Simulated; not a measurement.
# Co2P2N6, r2SCAN: a self-consistent calculation at fixed positions

Program: an electronic-structure code (development build), plane waves with its own PAW datasets. The cell is a known structure type with other elements put in, at an estimated volume. It was generated, and needn't be a real material.

## Input

Lengths are in Å, energies in eV and positions fractional. Keys for the starting density, mixing and convergence are left out.

```yaml
crystal:
  lattice:
    - [5.117453, 0.0, 0.0]
    - [-2.558726, 4.431847, 0.0]
    - [0.0, -2.954561, 5.475174]
  atoms:
    - { symbol: Co, position: [0.0, 0.0, 0.0] }
    - { symbol: Co, position: [0.5, 0.0, 0.5] }
    - { symbol: P, position: [0.25, 0.5, 0.75] }
    - { symbol: P, position: [0.75, 0.5, 0.25] }
    - { symbol: "N", position: [0.9734, 0.2234, 0.75] }
    - { symbol: "N", position: [0.5266, 0.5, 0.75] }
    - { symbol: "N", position: [0.25, 0.7766, 0.75] }
    - { symbol: "N", position: [0.0266, 0.7766, 0.25] }
    - { symbol: "N", position: [0.4734, 0.5, 0.25] }
    - { symbol: "N", position: [0.75, 0.2234, 0.25] }
kpoints:
  mp_grid: { grid: [4, 5, 4], shift: [0.5, 0.0, 0.0] }
magnetization:
  spin_polarized: false
scf:
  occupations: { method: cold, width: 0.189 }
  lower_state_search: "off"
hamiltonian:
  pseudopotentials: { kind: paw }
  xc: r2scan
basis:
  ecutwfc: 500
```

## Result

- Free energy: -14076.3448 eV per cell, -1407.6345 eV per atom (its zero depends on the PAW datasets)
- Energy extrapolated to zero smearing: -14076.3606 eV per cell
- Valence electrons: 74
- k-points at the start of the run: 40
- Spin: not polarised

Electrons near each atom are the smooth valence density's integral over a sphere (radii in Å: Co 1.39, P 1.39, N 1.02). The spheres may overlap, only waves up to 11 Å⁻¹ are summed, and the values aren't ionic charges.

| Atom | Electrons |
|---|---|
| Co 1 | 15.88 |
| Co 2 | 15.88 |
| P 3 | 9.23 |
| P 4 | 9.23 |
| N 5 | 5.16 |
| N 6 | 5.16 |
| N 7 | 5.16 |
| N 8 | 5.16 |
| N 9 | 5.16 |
| N 10 | 5.16 |

Long-wave Fourier components of the smooth valence density, as its integral over the cell times exp(-iG·r), in electrons:

| h k l | d, Å | Re | Im |
|---|---|---|---|
| 0 1 0 | 3.900 | 17.2 | 0.00 |
| 1 0 -1 | 3.900 | 17.2 | 0.00 |
| 1 -1 1 | 3.900 | 17.2 | 0.00 |
| 0 1 -2 | 3.012 | 32.8 | 0.00 |
| 1 0 1 | 3.012 | 32.8 | 0.00 |
| 1 -1 -1 | 3.012 | 32.8 | 0.00 |
| 0 0 2 | 2.738 | 1.75 | 0.00 |
| 1 1 -1 | 2.559 | 17.2 | 0.00 |
| 1 -2 1 | 2.559 | 17.2 | 0.00 |
| 2 -1 0 | 2.559 | 17.2 | 0.00 |
| 1 1 0 | 2.318 | 12.0 | 0.00 |
| 1 1 -2 | 2.318 | -12.0 | 0.00 |
| 1 -2 0 | 2.318 | -12.0 | 0.00 |
| 1 -2 2 | 2.318 | 12.0 | 0.00 |

This state isn't known to be the ground state.
